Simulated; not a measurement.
# Pd3Ca3As3, r2SCAN: a self-consistent calculation at fixed positions

Program: an electronic-structure code (development build), plane waves with its own PAW datasets. The cell is a known structure type with other elements put in, at an estimated volume. It was generated, and needn't be a real material.

## Input

Lengths are in Å, energies in eV and positions fractional. Keys for the starting density, mixing and convergence are left out.

```yaml
crystal:
  lattice:
    - [6.932025, 0.0, 0.0]
    - [-3.466013, 6.003313, 0.0]
    - [0.0, 0.0, 4.108794]
  atoms:
    - { symbol: Pd, position: [0.2492, 0.0, 0.0] }
    - { symbol: Pd, position: [0.7508, 0.7508, 0.0] }
    - { symbol: Pd, position: [0.0, 0.2492, 0.0] }
    - { symbol: Ca, position: [0.5854, 0.0, 0.5] }
    - { symbol: Ca, position: [0.4146, 0.4146, 0.5] }
    - { symbol: Ca, position: [0.0, 0.5854, 0.5] }
    - { symbol: As, position: [0.3333, 0.6667, 0.0] }
    - { symbol: As, position: [0.6667, 0.3333, 0.0] }
    - { symbol: As, position: [0.0, 0.0, 0.5] }
kpoints:
  mp_grid: { grid: [3, 3, 5], shift: [0.0, 0.0, 0.5] }
magnetization:
  spin_polarized: false
scf:
  occupations: { method: fermi_dirac }
  lower_state_search: "off"
hamiltonian:
  pseudopotentials: { kind: paw }
  xc: r2scan
basis:
  ecutwfc: 500
```

## Result

- Free energy: -41025.2814 eV per cell, -4558.3646 eV per atom (its zero depends on the PAW datasets)
- Energy extrapolated to zero smearing: -41025.2002 eV per cell
- Valence electrons: 129
- k-points at the start of the run: 12
- Spin: not polarised

Electrons near each atom are the smooth valence density's integral over a sphere (radii in Å: Pd 1.40, Ca 1.40, As 1.40). The spheres may overlap, only waves up to 11 Å⁻¹ are summed, and the values aren't ionic charges.

| Atom | Electrons |
|---|---|
| Pd 1 | 17.34 |
| Pd 2 | 17.34 |
| Pd 3 | 17.34 |
| Ca 4 | 8.56 |
| Ca 5 | 8.56 |
| Ca 6 | 8.56 |
| As 7 | 14.27 |
| As 8 | 14.27 |
| As 9 | 14.18 |

Long-wave Fourier components of the smooth valence density, as the integral over the cell of the density times exp(-iG·r), in electrons:

| h k l | d, Å | Re | Im |
|---|---|---|---|
| 0 1 0 | 6.003 | 10.1 | 0.00 |
| 1 0 0 | 6.003 | 10.1 | 0.00 |
| 1 -1 0 | 6.003 | 10.1 | 0.00 |
| 0 0 1 | 4.109 | 33.4 | 0.00 |
| 1 1 0 | 3.466 | 12.5 | -13.8 |
| 2 -1 0 | 3.466 | 12.5 | 13.8 |
| 1 -2 0 | 3.466 | 12.5 | -13.8 |
| 0 1 1 | 3.391 | -4.45 | 0.00 |
| 0 1 -1 | 3.391 | -4.45 | 0.00 |
| 1 0 1 | 3.391 | -4.45 | 0.00 |
| 1 0 -1 | 3.391 | -4.45 | 0.00 |
| 1 -1 1 | 3.391 | -4.46 | 0.00 |
| 1 -1 -1 | 3.391 | -4.46 | 0.00 |
| 0 2 0 | 3.002 | -0.88 | 0.00 |

This state isn't known to be the ground state.
